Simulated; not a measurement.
# CrO3Y, r2SCAN: a self-consistent calculation at fixed positions

Program: an electronic-structure code (development build), plane waves with its own PAW datasets. The cell is a known structure type with other elements put in, at an estimated volume. It was generated, and needn't be a real material.

## Input

Lengths are in Å, energies in eV and positions fractional. Keys for the starting density, mixing and convergence are left out.

```yaml
crystal:
  lattice:
    - [4.05071161, 0.0, 0.0]
    - [0.0, 4.05071161, 0.0]
    - [0.0, 0.0, 4.05071161]
  atoms:
    - { symbol: Cr, position: [0.0, 0.0, 0.0], spin: 3.0 }
    - { symbol: O, position: [0.5, 0.0, 0.0] }
    - { symbol: O, position: [0.0, 0.5, 0.0] }
    - { symbol: O, position: [0.0, 0.0, 0.5] }
    - { symbol: "Y", position: [0.5, 0.5, 0.5] }
kpoints:
  mp_grid: { grid: [5, 5, 5], shift: [0.5, 0.5, 0.5] }
magnetization:
  spin_polarized: true
scf:
  occupations: { method: fermi_dirac, width: 0.0619 }
hamiltonian:
  pseudopotentials: { kind: paw }
  xc: r2scan
basis:
  ecutwfc: 500
```

## Result

- Free energy: -8953.8483 eV per cell, -1790.7697 eV per atom (its zero depends on the PAW datasets)
- Energy extrapolated to zero smearing: -8953.8483 eV per cell
- Valence electrons: 43
- k-points at the start of the run: 10
- Spin: collinear
- Total spin moment of the cell: about 3.0 μB

Electrons near each atom are the smooth valence density's integral over a sphere (radii in Å: Cr 1.40, O 0.95, Y 1.40). The spheres may overlap, only waves up to 11 Å⁻¹ are summed, and the values aren't ionic charges. The spin moments are the program's own, from other spheres that don't overlap.

| Atom | Electrons | Spin moment, μB |
|---|---|---|
| Cr 1 | 13.76 | 2.44 |
| O 2 | 5.67 | 0.03 |
| O 3 | 5.67 | 0.03 |
| O 4 | 5.67 | 0.03 |
| Y 5 | 8.41 | 0.02 |

Long-wave Fourier components of the smooth valence density, as the integral over the cell of the density times exp(-iG·r), in electrons:

| h k l | d, Å | Re | Im |
|---|---|---|---|
| 0 0 1 | 4.051 | 9.34 | 0.00 |
| 0 1 0 | 4.051 | 9.34 | 0.00 |
| 1 0 0 | 4.051 | 9.34 | 0.00 |
| 0 1 1 | 2.864 | 9.41 | 0.00 |
| 0 1 -1 | 2.864 | 9.41 | 0.00 |
| 1 0 1 | 2.864 | 9.41 | 0.00 |
| 1 0 -1 | 2.864 | 9.41 | 0.00 |
| 1 1 0 | 2.864 | 9.41 | 0.00 |
| 1 -1 0 | 2.864 | 9.41 | 0.00 |
| 1 1 1 | 2.339 | -7.04 | 0.00 |
| 1 1 -1 | 2.339 | -7.04 | 0.00 |
| 1 -1 1 | 2.339 | -7.04 | 0.00 |
| 1 -1 -1 | 2.339 | -7.04 | 0.00 |
| 0 0 2 | 2.025 | 18.8 | 0.00 |

This state isn't known to be the ground state.
